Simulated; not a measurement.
# Cs2Au2Te2, a composed functional: a self-consistent calculation at fixed positions

Program: an electronic-structure code (development build), plane waves with its own PAW datasets. The cell is strained, with displaced atoms. It was generated, and needn't be a real material.

## Input

Lengths are in Å, energies in eV and positions fractional. Keys for the starting density, mixing and convergence are left out.

```yaml
crystal:
  lattice:
    - [6.323134, 0.031952, -0.01785]
    - [0.027404, 5.343319, 0.013872]
    - [-0.020611, 0.018677, 7.231609]
  atoms:
    - { symbol: Cs, position: [0.215898, 0.485268, 0.719629] }
    - { symbol: Cs, position: [0.751006, 0.474972, 0.277694] }
    - { symbol: Au, position: [0.024491, 0.055435, 0.006849] }
    - { symbol: Au, position: [0.499249, 0.019005, 0.020021] }
    - { symbol: Te, position: [0.24468, 0.965103, 0.343252] }
    - { symbol: Te, position: [0.736023, 0.003945, 0.708293] }
kpoints:
  mp_grid: { grid: [2, 2, 2], shift: [0, 0, 0] }
magnetization:
  spin_polarized: false
scf:
  occupations: { method: methfessel_paxton, width: 0.1392 }
hamiltonian:
  pseudopotentials: { kind: paw }
  xc: { preset: r2scan0, exx: 0.348 }
basis:
  ecutwfc: 500
```

## Result

The hybrid ran on the mesh above. Its free energy and density were then corrected to a 3×4×3 mesh, by adding the change that an r2SCAN run showed between the two meshes.

- Free energy: -51685.5552 eV per cell, -8614.2592 eV per atom (its zero depends on the PAW datasets)
- Valence electrons: 88
- k-points at the start of the run: 8
- Spin: not polarised

Electrons near each atom are the smooth valence density's integral over a sphere (radii in Å: Cs 1.40, Au 1.40, Te 1.40). The spheres may overlap, only waves up to 11 Å⁻¹ are summed, and the values aren't ionic charges.

| Atom | Electrons |
|---|---|
| Cs 1 | 6.68 |
| Cs 2 | 6.68 |
| Au 3 | 17.78 |
| Au 4 | 17.79 |
| Te 5 | 14.07 |
| Te 6 | 14.07 |

Long-wave Fourier components of the smooth valence density, as the integral over the cell of the density times exp(-iG·r), in electrons:

| h k l | d, Å | Re | Im |
|---|---|---|---|
| 0 0 1 | 7.231 | 20.3 | -1.04 |
| 1 0 0 | 6.323 | 0.51 | -2.58 |
| 0 1 0 | 5.343 | 45.6 | -6.43 |
| 1 0 -1 | 4.774 | 12.0 | 0.41 |
| 1 0 1 | 4.747 | -12.5 | 2.36 |
| 0 1 1 | 4.308 | 22.6 | -8.63 |
| 0 1 -1 | 4.287 | 19.1 | -7.27 |
| 1 1 0 | 4.102 | -0.22 | -5.14 |
| 1 -1 0 | 4.061 | -4.96 | 1.15 |
| 0 0 2 | 3.616 | 5.13 | 0.02 |
| 1 1 1 | 3.568 | -29.4 | -5.53 |
| 1 1 -1 | 3.567 | 24.1 | 1.51 |
| 1 -1 -1 | 3.552 | 28.4 | 2.18 |
| 1 -1 1 | 3.529 | -25.1 | 5.71 |

This state isn't known to be the ground state.
